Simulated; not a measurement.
# Pt2Sn2Ca2, a composed functional: a self-consistent calculation at fixed positions

Program: an electronic-structure code (development build), plane waves with its own PAW datasets. The cell is a known structure type with other elements put in, at an estimated volume. It was generated, and needn't be a real material.

## Input

Lengths are in Å, energies in eV and positions fractional. Keys for the starting density, mixing and convergence are left out.

```yaml
crystal:
  lattice:
    - [-2.215985, 3.493599, 3.826087]
    - [4.431969, 0.0, 0.0]
    - [2.215985, 3.493599, -3.826087]
  atoms:
    - { symbol: Pt, position: [0.89909, 0.68259, 0.53391] }
    - { symbol: Pt, position: [0.46609, 0.68259, 0.10091] }
    - { symbol: Sn, position: [0.3206, 0.013, 0.2946] }
    - { symbol: Sn, position: [0.7054, 0.013, 0.6794] }
    - { symbol: Ca, position: [0.3058, 0.3058, 0.6942] }
    - { symbol: Ca, position: [0.8876, 0.3876, 0.1124] }
kpoints:
  mp_grid: { grid: [4, 5, 4], shift: [0.5, 0.5, 0.5] }
magnetization:
  spin_polarized: false
scf:
  occupations: { method: cold, width: 0.0433 }
  lower_state_search: "off"
hamiltonian:
  pseudopotentials: { kind: paw }
  xc: { exchange: { slater: 0.57, pbe: 0.43 }, correlation: pbe }
basis:
  ecutwfc: 420
```

## Result

- Free energy: -40007.6630 eV per cell, -6667.9438 eV per atom (its zero depends on the PAW datasets)
- Energy extrapolated to zero smearing: -40007.6622 eV per cell
- Valence electrons: 84
- k-points at the start of the run: 26
- Spin: not polarised

Electrons near each atom are the smooth valence density's integral over a sphere (radii in Å: Pt 1.40, Sn 1.40, Ca 1.40). The spheres may overlap, only waves up to 11 Å⁻¹ are summed, and the values aren't ionic charges.

| Atom | Electrons |
|---|---|
| Pt 1 | 17.14 |
| Pt 2 | 17.14 |
| Sn 3 | 12.68 |
| Sn 4 | 12.68 |
| Ca 5 | 8.65 |
| Ca 6 | 8.60 |

Long-wave Fourier components of the smooth valence density, as its integral over the cell times exp(-iG·r), in electrons:

| h k l | d, Å | Re | Im |
|---|---|---|---|
| 0 0 1 | 5.160 | -7.32 | -4.08 |
| 1 0 0 | 5.160 | -7.32 | 4.08 |
| 0 1 0 | 3.835 | 1.24 | 11.6 |
| 1 -1 -1 | 3.835 | 1.25 | 11.6 |
| 1 0 -1 | 3.826 | -2.20 | -11.8 |
| 0 1 1 | 3.743 | -1.48 | 0.00 |
| 1 -1 0 | 3.743 | -1.48 | 0.00 |
| 1 0 1 | 3.494 | -23.7 | 0.00 |
| 0 1 -1 | 2.675 | -12.4 | -3.87 |
| 1 1 0 | 2.675 | -12.4 | -3.87 |
| 1 -1 -2 | 2.675 | -12.4 | -3.87 |
| 2 -1 -1 | 2.675 | -12.4 | -3.87 |
| 0 1 2 | 2.583 | -9.00 | 22.2 |
| 1 1 1 | 2.583 | -9.00 | -22.2 |

This state isn't known to be the ground state.
